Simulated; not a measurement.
# Te4Zr4, a composed functional: a self-consistent calculation at fixed positions

Program: an electronic-structure code (development build), plane waves with its own PAW datasets. The cell is strained, with displaced atoms. It was generated, and needn't be a real material.

## Input

Lengths are in Å, energies in eV and positions fractional. Keys for the starting density, mixing and convergence are left out.

```yaml
crystal:
  lattice:
    - [7.533165, -0.08743, 0.12312]
    - [-0.04462, 3.804785, -0.020427]
    - [0.115656, -0.037598, 6.896498]
  atoms:
    - { symbol: Te, position: [0.711775, 0.222583, 0.454218] }
    - { symbol: Te, position: [0.800961, 0.660528, 0.939136] }
    - { symbol: Te, position: [0.179039, 0.263158, 0.073003] }
    - { symbol: Te, position: [0.336087, 0.734056, 0.564445] }
    - { symbol: Zr, position: [0.020708, 0.177077, 0.728505] }
    - { symbol: Zr, position: [0.49348, 0.732112, 0.220817] }
    - { symbol: Zr, position: [0.569665, 0.153253, 0.788032] }
    - { symbol: Zr, position: [0.016434, 0.792083, 0.335653] }
kpoints:
  mp_grid: { grid: [3, 5, 3], shift: [0.5, 0.5, 0.5] }
magnetization:
  spin_polarized: false
scf:
  occupations: { method: fermi_dirac }
  lower_state_search: "off"
hamiltonian:
  pseudopotentials: { kind: paw }
  xc: { exchange: r2scan, correlation: pbe }
basis:
  ecutwfc: 500
```

## Result

- Free energy: -44760.9018 eV per cell, -5595.1127 eV per atom (its zero depends on the PAW datasets)
- Energy extrapolated to zero smearing: -44760.8340 eV per cell
- Valence electrons: 112
- k-points at the start of the run: 23
- Spin: not polarised

Electrons near each atom are the smooth valence density's integral over a sphere (radii in Å: Te 1.40, Zr 1.40). The spheres may overlap, only waves up to 11 Å⁻¹ are summed, and the values aren't ionic charges.

| Atom | Electrons |
|---|---|
| Te 1 | 14.43 |
| Te 2 | 14.39 |
| Te 3 | 14.33 |
| Te 4 | 14.38 |
| Zr 5 | 10.05 |
| Zr 6 | 9.99 |
| Zr 7 | 10.19 |
| Zr 8 | 9.99 |

Long-wave Fourier components of the smooth valence density, as the integral over the cell of the density times exp(-iG·r), in electrons:

| h k l | d, Å | Re | Im |
|---|---|---|---|
| 1 0 0 | 7.529 | 0.79 | 3.91 |
| 0 0 1 | 6.893 | -3.13 | 1.85 |
| 1 0 1 | 5.170 | 2.75 | -0.01 |
| 1 0 -1 | 5.003 | 13.9 | 1.18 |
| 0 1 0 | 3.804 | 2.65 | 0.16 |
| 2 0 0 | 3.764 | -4.60 | -5.92 |
| 0 0 2 | 3.447 | 8.01 | 1.89 |
| 1 -1 0 | 3.427 | -3.75 | 5.13 |
| 1 1 0 | 3.364 | 3.65 | -6.52 |
| 2 0 1 | 3.350 | -7.17 | -6.58 |
| 0 1 -1 | 3.345 | -15.6 | -6.68 |
| 0 1 1 | 3.316 | 1.17 | -0.11 |
| 2 0 -1 | 3.259 | 2.55 | -4.32 |
| 1 0 2 | 3.174 | -24.5 | 7.05 |

This state isn't known to be the ground state.
